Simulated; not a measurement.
# Cu2La2Te2, PBE: a self-consistent calculation at fixed positions

Program: an electronic-structure code (development build), plane waves with its own PAW datasets. The cell is a known structure type with other elements put in, at an estimated volume. It was generated, and needn't be a real material.

## Input

Lengths are in Å, energies in eV and positions fractional. Keys for the starting density, mixing and convergence are left out.

```yaml
crystal:
  lattice:
    - [4.680161, 0.0, 0.0]
    - [0.0, 4.680161, 0.0]
    - [0.0, 0.0, 7.597248]
  atoms:
    - { symbol: Cu, position: [0.75, 0.25, 0.5] }
    - { symbol: Cu, position: [0.25, 0.75, 0.5] }
    - { symbol: La, position: [0.25, 0.25, 0.166] }
    - { symbol: La, position: [0.75, 0.75, 0.834] }
    - { symbol: Te, position: [0.25, 0.25, 0.723] }
    - { symbol: Te, position: [0.75, 0.75, 0.277] }
kpoints:
  mp_grid: { grid: [4, 4, 3], shift: [0.5, 0.5, 0.0] }
magnetization:
  spin_polarized: false
scf:
  occupations: { method: gaussian, width: 0.1051 }
  lower_state_search: "off"
hamiltonian:
  pseudopotentials: { kind: paw }
  xc: pbe
basis:
  ecutwfc: 420
```

## Result

- Free energy: -39713.7379 eV per cell, -6618.9563 eV per atom (its zero depends on the PAW datasets)
- Energy extrapolated to zero smearing: -39713.7276 eV per cell
- Valence electrons: 92
- k-points at the start of the run: 6
- Spin: not polarised

Electrons near each atom are the smooth valence density's integral over a sphere (radii in Å: Cu 1.40, La 1.40, Te 1.40). The spheres may overlap, only waves up to 11 Å⁻¹ are summed, and the values aren't ionic charges.

| Atom | Electrons |
|---|---|
| Cu 1 | 18.27 |
| Cu 2 | 18.27 |
| La 3 | 8.14 |
| La 4 | 8.14 |
| Te 5 | 14.07 |
| Te 6 | 14.07 |

Long-wave Fourier components of the smooth valence density, as its integral over the cell times exp(-iG·r), in electrons:

| h k l | d, Å | Re | Im |
|---|---|---|---|
| 0 0 1 | 7.597 | -31.9 | 0.00 |
| 0 1 1 | 3.985 | 12.6 | 0.00 |
| 0 1 -1 | 3.985 | -12.6 | 0.00 |
| 1 0 1 | 3.985 | 12.6 | 0.00 |
| 1 0 -1 | 3.985 | -12.6 | 0.00 |
| 0 0 2 | 3.799 | 5.39 | 0.00 |
| 1 1 0 | 3.309 | 0.91 | 0.00 |
| 1 -1 0 | 3.309 | -0.91 | 0.00 |
| 1 1 1 | 3.034 | -30.1 | 0.00 |
| 1 1 -1 | 3.034 | -30.1 | 0.00 |
| 1 -1 1 | 3.034 | 30.1 | 0.00 |
| 1 -1 -1 | 3.034 | 30.1 | 0.00 |
| 0 1 2 | 2.949 | -12.8 | 0.00 |
| 0 1 -2 | 2.949 | 12.8 | 0.00 |

This state isn't known to be the ground state.
